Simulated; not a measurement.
# O6NbLaBa2, a composed functional: a self-consistent calculation at fixed positions

Program: an electronic-structure code (development build), plane waves with its own PAW datasets. The cell is disordered. It was generated, and needn't be a real material.

## Input

Lengths are in Å, energies in eV and positions fractional. Keys for the starting density, mixing and convergence are left out.

```yaml
crystal:
  lattice:
    - [5.949186, -0.383705, 0.23081]
    - [-1.54383, 5.644166, 1.267877]
    - [0.60552, 0.1661, 5.671982]
  atoms:
    - { symbol: O, position: [0.855972, 0.432567, 0.182253] }
    - { symbol: O, position: [0.889887, 0.771789, 0.88929] }
    - { symbol: Nb, position: [0.28345, 0.583985, 0.016021] }
    - { symbol: La, position: [0.128124, 0.329634, 0.599144] }
    - { symbol: Ba, position: [0.995663, 0.834111, 0.334341] }
    - { symbol: Ba, position: [0.542593, 0.047143, 0.534085] }
    - { symbol: O, position: [0.952916, 0.226445, 0.066612] }
    - { symbol: O, position: [0.72923, 0.459441, 0.842677] }
    - { symbol: O, position: [0.522365, 0.16054, 0.963361] }
    - { symbol: O, position: [0.641413, 0.559561, 0.113084] }
kpoints:
  mp_grid: { grid: [3, 4, 4], shift: [0.5, 0.0, 0.5] }
magnetization:
  spin_polarized: false
scf:
  occupations: { method: gaussian, width: 0.1467 }
  lower_state_search: "off"
hamiltonian:
  pseudopotentials: { kind: paw }
  xc:
    exchange: { pbe: { weight: 1.0, kappa: 0.944, mu: 0.1534 } }
    correlation: lda
basis:
  ecutwfc: 420
```

## Result

- Free energy: -26107.7473 eV per cell, -2610.7747 eV per atom (its zero depends on the PAW datasets)
- Energy extrapolated to zero smearing: -26107.7090 eV per cell
- Valence electrons: 80
- k-points at the start of the run: 24
- Spin: not polarised

Electrons near each atom are the smooth valence density's integral over a sphere (radii in Å: O 0.95, Nb 1.40, La 1.40, Ba 1.40). The spheres may overlap, only waves up to 11 Å⁻¹ are summed, and the values aren't ionic charges.

| Atom | Electrons |
|---|---|
| O 1 | 5.50 |
| O 2 | 5.43 |
| Nb 3 | 11.13 |
| La 4 | 8.29 |
| Ba 5 | 7.48 |
| Ba 6 | 7.46 |
| O 7 | 5.52 |
| O 8 | 5.38 |
| O 9 | 5.43 |
| O 10 | 5.48 |

Long-wave Fourier components of the smooth valence density, as its integral over the cell times exp(-iG·r), in electrons:

| h k l | d, Å | Re | Im |
|---|---|---|---|
| 1 0 0 | 5.530 | 6.79 | 6.13 |
| 0 1 0 | 5.481 | -13.5 | -3.94 |
| 0 0 1 | 5.438 | 18.1 | -2.41 |
| 1 -1 0 | 4.832 | -5.01 | -2.25 |
| 0 1 1 | 4.520 | -12.2 | 4.87 |
| 1 0 1 | 4.399 | -0.10 | 0.18 |
| 1 -1 -1 | 3.692 | -0.20 | -2.01 |
| 1 -1 1 | 3.537 | -0.32 | -0.77 |
| 1 0 -1 | 3.506 | -3.15 | 9.55 |
| 0 1 -1 | 3.425 | -16.1 | -0.25 |
| 1 1 0 | 3.349 | -1.19 | 1.31 |
| 1 1 1 | 3.334 | 6.03 | -8.25 |
| 2 -1 0 | 2.914 | 23.6 | 5.60 |
| 1 -2 0 | 2.892 | -7.12 | -12.0 |

This state isn't known to be the ground state.
